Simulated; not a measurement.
# B2Cu4, PBE: a self-consistent calculation at fixed positions

Program: an electronic-structure code (development build), plane waves with its own PAW datasets. The cell is a known structure type with other elements put in, at an estimated volume. It was generated, and needn't be a real material.

## Input

Lengths are in Å, energies in eV and positions fractional. Keys for the starting density, mixing and convergence are left out.

```yaml
crystal:
  lattice:
    - [3.397175, 0.0, 0.0]
    - [0.0, 3.397175, 0.0]
    - [0.0, 0.0, 5.328936]
  atoms:
    - { symbol: B, position: [0.0, 0.5, 0.709] }
    - { symbol: B, position: [0.5, 0.0, 0.291] }
    - { symbol: Cu, position: [0.0, 0.0, 0.0] }
    - { symbol: Cu, position: [0.5, 0.5, 0.0] }
    - { symbol: Cu, position: [0.0, 0.5, 0.303] }
    - { symbol: Cu, position: [0.5, 0.0, 0.697] }
kpoints:
  mp_grid: { grid: [5, 5, 4], shift: [0.0, 0.0, 0.0] }
magnetization:
  spin_polarized: false
scf:
  occupations: { method: fermi_dirac, width: 0.0494 }
  lower_state_search: "off"
hamiltonian:
  pseudopotentials: { kind: paw }
  xc: pbe
basis:
  ecutwfc: 420
```

## Result

- Free energy: -26808.4792 eV per cell, -4468.0799 eV per atom (its zero depends on the PAW datasets)
- Energy extrapolated to zero smearing: -26808.4608 eV per cell
- Valence electrons: 82
- k-points at the start of the run: 18
- Spin: not polarised

Electrons near each atom are the smooth valence density's integral over a sphere (radii in Å: B 1.15, Cu 1.40). The spheres may overlap, only waves up to 11 Å⁻¹ are summed, and the values aren't ionic charges.

| Atom | Electrons |
|---|---|
| B 1 | 2.70 |
| B 2 | 2.70 |
| Cu 3 | 19.24 |
| Cu 4 | 19.24 |
| Cu 5 | 18.81 |
| Cu 6 | 18.81 |

Long-wave Fourier components of the smooth valence density, as its integral over the cell times exp(-iG·r), in electrons:

| h k l | d, Å | Re | Im |
|---|---|---|---|
| 0 0 1 | 5.329 | 22.0 | 0.00 |
| 0 1 1 | 2.865 | 0.00 | 24.5 |
| 0 1 -1 | 2.865 | 0.00 | -24.5 |
| 1 0 1 | 2.865 | 0.00 | -24.5 |
| 1 0 -1 | 2.865 | 0.00 | 24.5 |
| 0 0 2 | 2.664 | 4.11 | 0.00 |
| 1 1 0 | 2.402 | -1.59 | 0.00 |
| 1 -1 0 | 2.402 | -1.59 | 0.00 |
| 1 1 1 | 2.190 | 32.4 | 0.00 |
| 1 1 -1 | 2.190 | 32.4 | 0.00 |
| 1 -1 1 | 2.190 | 32.4 | 0.00 |
| 1 -1 -1 | 2.190 | 32.4 | 0.00 |
| 0 1 2 | 2.096 | 0.00 | -14.0 |
| 0 1 -2 | 2.096 | 0.00 | 14.0 |

This state isn't known to be the ground state.
